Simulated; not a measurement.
# Mg2In2, r2SCAN: a self-consistent calculation at fixed positions

Program: an electronic-structure code (development build), plane waves with its own PAW datasets. The cell is a known structure type with other elements put in, at an estimated volume, with no exact symmetry. It was generated, and needn't be a real material.

## Input

Lengths are in Å, energies in eV and positions fractional. Keys for the starting density, mixing and convergence are left out.

```yaml
crystal:
  lattice:
    - [4.4944291, -0.00919925, 0.13276307]
    - [-0.00919925, 4.71640846, 0.07247635]
    - [0.12731325, 0.06950091, 4.35599706]
  atoms:
    - { symbol: Mg, position: [0.894194, 0.500677, 0.467051] }
    - { symbol: Mg, position: [0.585585, 0.992962, 0.523078] }
    - { symbol: In, position: [0.015109, 0.994082, 0.075045] }
    - { symbol: In, position: [0.602285, 0.423294, 0.014096] }
kpoints:
  mp_grid: { grid: [4, 4, 4], shift: [0.5, 0.5, 0.5] }
magnetization:
  spin_polarized: false
scf:
  occupations: { method: gaussian, width: 0.0484 }
  lower_state_search: "off"
hamiltonian:
  pseudopotentials: { kind: paw }
  xc: r2scan
basis:
  ecutwfc: 500
```

## Result

- Free energy: -15075.1995 eV per cell, -3768.7999 eV per atom (its zero depends on the PAW datasets)
- Energy extrapolated to zero smearing: -15075.1977 eV per cell
- Valence electrons: 46
- k-points at the start of the run: 32
- Spin: not polarised

Electrons near each atom are the smooth valence density's integral over a sphere (radii in Å: Mg 1.40, In 1.40). The spheres may overlap, only waves up to 11 Å⁻¹ are summed, and the values aren't ionic charges.

| Atom | Electrons |
|---|---|
| Mg 1 | 9.14 |
| Mg 2 | 8.97 |
| In 3 | 11.54 |
| In 4 | 11.64 |

Long-wave Fourier components of the smooth valence density, as the integral over the cell of the density times exp(-iG·r), in electrons:

| h k l | d, Å | Re | Im |
|---|---|---|---|
| 0 1 0 | 4.715 | 1.13 | -3.95 |
| 1 0 0 | 4.489 | 1.32 | 14.4 |
| 0 0 1 | 4.349 | 2.38 | -5.83 |
| 1 -1 0 | 3.260 | -0.24 | -8.99 |
| 0 1 1 | 3.248 | -0.25 | -4.27 |
| 1 1 0 | 3.242 | 3.97 | -2.80 |
| 1 0 1 | 3.219 | 1.80 | -9.22 |
| 0 1 -1 | 3.147 | 0.19 | -3.25 |
| 1 0 -1 | 3.035 | 0.78 | 0.89 |
| 1 1 1 | 2.683 | 22.0 | -3.99 |
| 1 -1 1 | 2.635 | 16.9 | -9.24 |
| 1 -1 -1 | 2.583 | 21.2 | -3.25 |
| 1 1 -1 | 2.523 | 24.0 | 2.68 |
| 0 2 0 | 2.357 | 21.7 | 5.74 |

This state isn't known to be the ground state.
